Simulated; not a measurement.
# HfF6Rb2, a composed functional: a self-consistent calculation at fixed positions

Program: an electronic-structure code (development build), plane waves with its own PAW datasets. The cell matches entry 1534288 of the Crystallography Open Database, at 1.003 times its volume per atom.

## Input

Lengths are in Å, energies in eV and positions fractional. Keys for the starting density, mixing and convergence are left out.

```yaml
crystal:
  lattice:
    - [6.1400997, 0.0, 0.0]
    - [-3.07004985, 5.31748249, 0.0]
    - [0.0, 0.0, 4.81978807]
  atoms:
    - { symbol: Hf, position: [0.0, 0.0, 0.0] }
    - { symbol: F, position: [0.167, 0.833, 0.206] }
    - { symbol: F, position: [0.167, 0.334, 0.206] }
    - { symbol: F, position: [0.666, 0.833, 0.206] }
    - { symbol: F, position: [0.833, 0.167, 0.794] }
    - { symbol: F, position: [0.334, 0.167, 0.794] }
    - { symbol: F, position: [0.833, 0.666, 0.794] }
    - { symbol: Rb, position: [0.3333, 0.6667, 0.691] }
    - { symbol: Rb, position: [0.6667, 0.3333, 0.309] }
kpoints:
  mp_grid: { grid: [4, 4, 4], shift: [0.0, 0.0, 0.0] }
magnetization:
  spin_polarized: false
scf:
  occupations: { method: fermi_dirac }
  lower_state_search: "off"
hamiltonian:
  pseudopotentials: { kind: paw }
  xc: { exchange: r2scan, correlation: pbe }
basis:
  ecutwfc: 500
```

## Result

- Free energy: -27160.3677 eV per cell, -3017.8186 eV per atom (its zero depends on the PAW datasets)
- Energy extrapolated to zero smearing: -27160.3677 eV per cell
- Valence electrons: 86
- k-points at the start of the run: 24
- Spin: not polarised

Electrons near each atom are the smooth valence density's integral over a sphere (radii in Å: Hf 1.40, F 0.96, Rb 1.40). The spheres may overlap, only waves up to 11 Å⁻¹ are summed, and the values aren't ionic charges.

| Atom | Electrons |
|---|---|
| Hf 1 | 24.29 |
| F 2 | 6.77 |
| F 3 | 6.77 |
| F 4 | 6.77 |
| F 5 | 6.77 |
| F 6 | 6.77 |
| F 7 | 6.77 |
| Rb 8 | 7.47 |
| Rb 9 | 7.47 |

Long-wave Fourier components of the smooth valence density, as its integral over the cell times exp(-iG·r), in electrons:

| h k l | d, Å | Re | Im |
|---|---|---|---|
| 0 1 0 | 5.317 | 21.8 | 0.00 |
| 1 0 0 | 5.317 | 21.8 | 0.00 |
| 1 -1 0 | 5.317 | 21.8 | 0.00 |
| 0 0 1 | 4.820 | 27.5 | 0.00 |
| 0 1 1 | 3.571 | 24.3 | 0.00 |
| 0 1 -1 | 3.571 | 20.6 | 0.00 |
| 1 0 1 | 3.571 | 20.6 | 0.00 |
| 1 0 -1 | 3.571 | 24.3 | 0.00 |
| 1 -1 1 | 3.571 | 24.3 | 0.00 |
| 1 -1 -1 | 3.571 | 20.6 | 0.00 |
| 1 1 0 | 3.070 | 14.9 | 0.00 |
| 2 -1 0 | 3.070 | 14.9 | 0.00 |
| 1 -2 0 | 3.070 | 14.9 | 0.00 |
| 0 2 0 | 2.659 | -3.14 | 0.00 |

This state isn't known to be the ground state.
